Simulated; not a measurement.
# NaBr6YCs2, r2SCAN0: a self-consistent calculation at fixed positions

Program: an electronic-structure code (development build), plane waves with its own PAW datasets. The cell is strained, with displaced atoms. It was generated, and needn't be a real material.

## Input

Lengths are in Å, energies in eV and positions fractional. Keys for the starting density, mixing and convergence are left out.

```yaml
crystal:
  lattice:
    - [0.044922, 5.594158, 5.665564]
    - [5.658407, 0.041647, 5.668839]
    - [5.685155, 5.624181, 0.014899]
  atoms:
    - { symbol: Na, position: [0.499582, 0.503816, 0.491893] }
    - { symbol: Br, position: [0.755779, 0.251717, 0.23927] }
    - { symbol: Br, position: [0.244666, 0.759733, 0.248329] }
    - { symbol: Br, position: [0.234814, 0.754439, 0.757647] }
    - { symbol: Br, position: [0.751368, 0.24147, 0.74744] }
    - { symbol: Br, position: [0.241596, 0.245014, 0.750312] }
    - { symbol: Br, position: [0.769398, 0.739706, 0.242418] }
    - { symbol: "Y", position: [0.984634, 0.997988, 0.013342] }
    - { symbol: Cs, position: [0.252068, 0.249939, 0.25113] }
    - { symbol: Cs, position: [0.744952, 0.748465, 0.754544] }
kpoints:
  mp_grid: { grid: [2, 2, 2], shift: [0, 0, 0] }
magnetization:
  spin_polarized: false
scf:
  occupations: { method: fermi_dirac }
hamiltonian:
  pseudopotentials: { kind: paw }
  xc: r2scan0
total_charge: 1
basis:
  ecutwfc: 500
```

## Result

The hybrid ran on the mesh above. Its free energy and density were then corrected to a 3×3×3 mesh, by adding the change that an r2SCAN run showed between the two meshes.

- Free energy: -33496.6321 eV per cell, -3349.6632 eV per atom (its zero depends on the PAW datasets)
- Valence electrons: 79
- k-points at the start of the run: 8
- Spin: not polarised

Electrons near each atom are the smooth valence density's integral over a sphere (radii in Å: Na 1.40, Br 1.40, Y 1.40, Cs 1.40). The spheres may overlap, only waves up to 11 Å⁻¹ are summed, and the values aren't ionic charges.

| Atom | Electrons |
|---|---|
| Na 1 | 8.26 |
| Br 2 | 6.10 |
| Br 3 | 6.06 |
| Br 4 | 6.05 |
| Br 5 | 6.05 |
| Br 6 | 6.04 |
| Br 7 | 6.11 |
| Y 8 | 8.71 |
| Cs 9 | 6.65 |
| Cs 10 | 6.65 |

Long-wave Fourier components of the smooth valence density, as its integral over the cell times exp(-iG·r), in electrons:

| h k l | d, Å | Re | Im |
|---|---|---|---|
| 1 1 1 | 6.543 | 1.00 | -0.02 |
| 0 0 1 | 6.520 | 1.75 | -1.15 |
| 0 1 0 | 6.478 | 1.19 | 0.30 |
| 1 0 0 | 6.473 | 2.38 | 0.81 |
| 1 1 0 | 5.660 | 14.6 | 0.62 |
| 0 1 1 | 5.649 | 14.6 | 0.78 |
| 1 0 1 | 5.588 | 14.7 | 0.65 |
| 1 2 1 | 4.005 | 14.6 | -0.26 |
| 1 1 2 | 3.998 | 14.7 | -0.06 |
| 1 0 -1 | 3.992 | 14.7 | 1.44 |
| 2 1 1 | 3.981 | 14.6 | 1.23 |
| 0 1 -1 | 3.972 | 14.6 | 0.00 |
| 1 -1 0 | 3.948 | 14.5 | -0.45 |
| 1 2 2 | 3.419 | -2.32 | -0.64 |

This state isn't known to be the ground state.
